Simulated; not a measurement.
# F2S2Pr2, r2SCAN: a self-consistent calculation at fixed positions

Program: an electronic-structure code (development build), plane waves with its own PAW datasets. The cell is a slab in vacuum. It was generated, and needn't be a real material.

## Input

Lengths are in Å, energies in eV and positions fractional. Keys for the starting density, mixing and convergence are left out.

```yaml
crystal:
  lattice:
    - [3.83889, 0.0, 0.0]
    - [0.108624, 3.854022, 0.0]
    - [0.0, 0.0, 18.205576]
  atoms:
    - { symbol: F, position: [0.776878, 0.253502, 0.192047] }
    - { symbol: F, position: [0.282022, 0.765673, 0.182071] }
    - { symbol: S, position: [0.235795, 0.267537, 0.058697] }
    - { symbol: S, position: [0.774388, 0.75491, 0.316258] }
    - { symbol: Pr, position: [0.28225, 0.280266, 0.26911] }
    - { symbol: Pr, position: [0.771327, 0.74369, 0.098594] }
kpoints:
  mp_grid: { grid: [5, 5, 1], shift: [0.5, 0.0, 0.0] }
magnetization:
  spin_polarized: false
scf:
  occupations: { method: cold, width: 0.1159 }
hamiltonian:
  pseudopotentials: { kind: paw }
  xc: r2scan
basis:
  ecutwfc: 500
```

## Result

- Free energy: -17338.0460 eV per cell, -2889.6743 eV per atom (its zero depends on the PAW datasets)
- Energy extrapolated to zero smearing: -17338.0250 eV per cell
- Valence electrons: 52
- k-points at the start of the run: 13
- Spin: not polarised

Electrons near each atom are the smooth valence density's integral over a sphere (radii in Å: F 0.96, S 1.32, Pr 1.40). The spheres may overlap, only waves up to 11 Å⁻¹ are summed, and the values aren't ionic charges.

| Atom | Electrons |
|---|---|
| F 1 | 6.78 |
| F 2 | 6.78 |
| S 3 | 5.47 |
| S 4 | 5.43 |
| Pr 5 | 10.36 |
| Pr 6 | 10.38 |

Long-wave Fourier components of the smooth valence density, as the integral over the cell of the density times exp(-iG·r), in electrons:

| h k l | d, Å | Re | Im |
|---|---|---|---|
| 0 0 1 | 18.206 | 17.2 | -40.2 |
| 0 0 2 | 9.103 | -16.7 | -17.5 |
| 0 0 3 | 6.069 | -4.54 | 1.80 |
| 0 0 4 | 4.551 | 0.72 | -5.33 |
| 0 1 0 | 3.854 | -1.57 | 0.12 |
| 1 0 0 | 3.837 | 0.26 | 0.10 |
| 0 1 1 | 3.771 | -1.24 | 3.23 |
| 0 1 -1 | 3.771 | 0.61 | 0.87 |
| 1 0 1 | 3.755 | 0.29 | 1.73 |
| 1 0 -1 | 3.755 | 1.55 | 0.96 |
| 0 0 5 | 3.641 | -4.50 | -3.31 |
| 0 1 2 | 3.549 | 4.16 | 4.30 |
| 0 1 -2 | 3.549 | -3.11 | 4.42 |
| 1 0 2 | 3.536 | 4.18 | 2.46 |

This state isn't known to be the ground state. Spin polarisation was switched off, and a magnetic state may lie much lower.
